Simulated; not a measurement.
# N2S3SeCl12Sb2, a composed functional: a self-consistent calculation at fixed positions

Program: an electronic-structure code (development build), plane waves with its own PAW datasets. The cell is a crystal's, with a point defect. It was generated, and needn't be a real material.

## Input

Lengths are in Å, energies in eV and positions fractional. Keys for the starting density, mixing and convergence are left out.

```yaml
crystal:
  lattice:
    - [0.0625, 7.755951, 6.7986]
    - [4.555186, -3.815753, 3.370207]
    - [4.516947, 3.829896, -3.303957]
  atoms:
    - { symbol: "N", position: [0.99948, 0.49537, 0.495644] }
    - { symbol: "N", position: [0.500478, 0.003111, 0.999545] }
    - { symbol: S, position: [0.091911, 0.406471, 0.594457] }
    - { symbol: S, position: [0.58902, 0.907505, 0.091787] }
    - { symbol: S, position: [0.406314, 0.094206, 0.908082] }
    - { symbol: Se, position: [0.907486, 0.5933, 0.404062] }
    - { symbol: Cl, position: [0.14564, 0.852192, 0.142275] }
    - { symbol: Cl, position: [0.645155, 0.352932, 0.638728] }
    - { symbol: Cl, position: [0.350282, 0.643558, 0.354113] }
    - { symbol: Cl, position: [0.851021, 0.143908, 0.854488] }
    - { symbol: Sb, position: [0.001015, 0.998965, 0.000302] }
    - { symbol: Sb, position: [0.5023, 0.500808, 0.494152] }
    - { symbol: Cl, position: [0.120455, 0.295083, 0.058732] }
    - { symbol: Cl, position: [0.618198, 0.798694, 0.559629] }
    - { symbol: Cl, position: [0.121041, 0.938609, 0.702612] }
    - { symbol: Cl, position: [0.617971, 0.444953, 0.198098] }
    - { symbol: Cl, position: [0.379789, 0.557554, 0.798531] }
    - { symbol: Cl, position: [0.88045, 0.059709, 0.302867] }
    - { symbol: Cl, position: [0.380472, 0.201799, 0.439807] }
    - { symbol: Cl, position: [0.87794, 0.706834, 0.947815] }
kpoints:
  mp_grid: { grid: [2, 3, 3], shift: [0.5, 0.5, 0.5] }
magnetization:
  spin_polarized: false
scf:
  occupations: { method: fermi_dirac }
  lower_state_search: "off"
hamiltonian:
  pseudopotentials: { kind: paw }
  xc: { exchange: b88, correlation: lda }
basis:
  ecutwfc: 420
```

## Result

- Free energy: -35411.8823 eV per cell, -1770.5941 eV per atom (its zero depends on the PAW datasets)
- Energy extrapolated to zero smearing: -35411.8822 eV per cell
- Valence electrons: 158
- k-points at the start of the run: 9
- Spin: not polarised

Electrons near each atom are the smooth valence density's integral over a sphere (radii in Å: N 1.02, S 1.32, Se 1.40, Cl 1.28, Sb 1.40). The spheres may overlap, only waves up to 11 Å⁻¹ are summed, and the values aren't ionic charges.

| Atom | Electrons |
|---|---|
| N 1 | 6.02 |
| N 2 | 5.74 |
| S 3 | 6.14 |
| S 4 | 6.22 |
| S 5 | 6.13 |
| Se 6 | 16.17 |
| Cl 7 | 6.36 |
| Cl 8 | 6.36 |
| Cl 9 | 6.34 |
| Cl 10 | 6.33 |
| Sb 11 | 13.69 |
| Sb 12 | 13.70 |
| Cl 13 | 6.33 |
| Cl 14 | 6.33 |
| Cl 15 | 6.34 |
| Cl 16 | 6.36 |
| Cl 17 | 6.31 |
| Cl 18 | 6.32 |
| Cl 19 | 6.32 |
| Cl 20 | 6.33 |

Long-wave Fourier components of the smooth valence density, as its integral over the cell times exp(-iG·r), in electrons:

| h k l | d, Å | Re | Im |
|---|---|---|---|
| 1 0 0 | 10.222 | 7.98 | 5.22 |
| 0 1 0 | 6.767 | -7.81 | 5.29 |
| 0 0 1 | 6.706 | -7.76 | -6.25 |
| 1 0 1 | 5.879 | 19.5 | -8.96 |
| 1 -1 0 | 5.862 | 19.5 | -8.77 |
| 1 1 0 | 5.446 | 12.5 | 0.20 |
| 1 0 -1 | 5.370 | 12.1 | -0.32 |
| 2 0 0 | 5.111 | 39.8 | 8.01 |
| 0 1 -1 | 5.029 | 39.7 | -8.97 |
| 1 -1 1 | 4.771 | -1.73 | 8.03 |
| 0 1 1 | 4.536 | 50.6 | 1.51 |
| 1 1 -1 | 4.292 | 7.33 | -4.70 |
| 2 0 1 | 4.273 | 1.98 | -9.41 |
| 2 -1 0 | 4.244 | 1.45 | -8.40 |

This state isn't known to be the ground state.
